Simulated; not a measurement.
# SeBr4O4K2, r2SCAN: a self-consistent calculation at fixed positions

Program: an electronic-structure code (development build), plane waves with its own PAW datasets. The cell is a known structure type with other elements put in, at an estimated volume. It was generated, and needn't be a real material.

## Input

Lengths are in Å, energies in eV and positions fractional. Keys for the starting density, mixing and convergence are left out.

```yaml
crystal:
  lattice:
    - [6.827395, 0.0, 0.0]
    - [-3.184433, 6.121674, 0.0]
    - [-1.263106, -1.255523, 7.447002]
  atoms:
    - { symbol: Se, position: [0.0, 0.0, 0.0] }
    - { symbol: Br, position: [0.17568, 0.39902, 0.85341] }
    - { symbol: Br, position: [0.82432, 0.60098, 0.14659] }
    - { symbol: Br, position: [0.2206, 0.24392, 0.35314] }
    - { symbol: Br, position: [0.7794, 0.75608, 0.64686] }
    - { symbol: O, position: [0.2485, 0.9784, 0.985] }
    - { symbol: O, position: [0.7515, 0.0216, 0.015] }
    - { symbol: O, position: [0.7212, 0.2034, 0.4348] }
    - { symbol: O, position: [0.2788, 0.7966, 0.5652] }
    - { symbol: K, position: [0.42962, 0.7726, 0.25175] }
    - { symbol: K, position: [0.57038, 0.2274, 0.74825] }
kpoints:
  mp_grid: { grid: [3, 3, 3], shift: [0.0, 0.5, 0.5] }
magnetization:
  spin_polarized: false
scf:
  occupations: { method: fermi_dirac, width: 0.0103 }
  lower_state_search: "off"
hamiltonian:
  pseudopotentials: { kind: paw }
  xc: r2scan
basis:
  ecutwfc: 500
```

## Result

- Free energy: -21996.4218 eV per cell, -1999.6747 eV per atom (its zero depends on the PAW datasets)
- Energy extrapolated to zero smearing: -21996.4149 eV per cell
- Valence electrons: 86
- k-points at the start of the run: 14
- Spin: not polarised

Electrons near each atom are the smooth valence density's integral over a sphere (radii in Å: Se 1.40, Br 1.40, O 0.95, K 1.40). The spheres may overlap, only waves up to 11 Å⁻¹ are summed, and the values aren't ionic charges.

| Atom | Electrons |
|---|---|
| Se 1 | 15.34 |
| Br 2 | 5.89 |
| Br 3 | 5.89 |
| Br 4 | 5.83 |
| Br 5 | 5.83 |
| O 6 | 5.50 |
| O 7 | 5.50 |
| O 8 | 5.17 |
| O 9 | 5.17 |
| K 10 | 7.81 |
| K 11 | 7.81 |

Long-wave Fourier components of the smooth valence density, as its integral over the cell times exp(-iG·r), in electrons:

| h k l | d, Å | Re | Im |
|---|---|---|---|
| 0 0 1 | 7.447 | 15.3 | 0.00 |
| 0 1 0 | 6.037 | 21.8 | 0.00 |
| 1 0 0 | 5.905 | 5.77 | 0.00 |
| 1 -1 0 | 5.857 | 5.93 | 0.00 |
| 1 0 -1 | 5.228 | 18.6 | 0.00 |
| 0 1 -1 | 5.125 | 9.62 | 0.00 |
| 1 -1 -1 | 4.743 | 10.5 | 0.00 |
| 1 -1 1 | 4.476 | 22.8 | 0.00 |
| 0 1 1 | 4.349 | 21.3 | 0.00 |
| 1 0 1 | 4.195 | 14.7 | 0.00 |
| 0 0 2 | 3.724 | 12.1 | 0.00 |
| 1 0 -2 | 3.523 | 11.5 | 0.00 |
| 1 1 0 | 3.469 | 11.4 | 0.00 |
| 1 1 -1 | 3.458 | 17.2 | 0.00 |

This state isn't known to be the ground state.
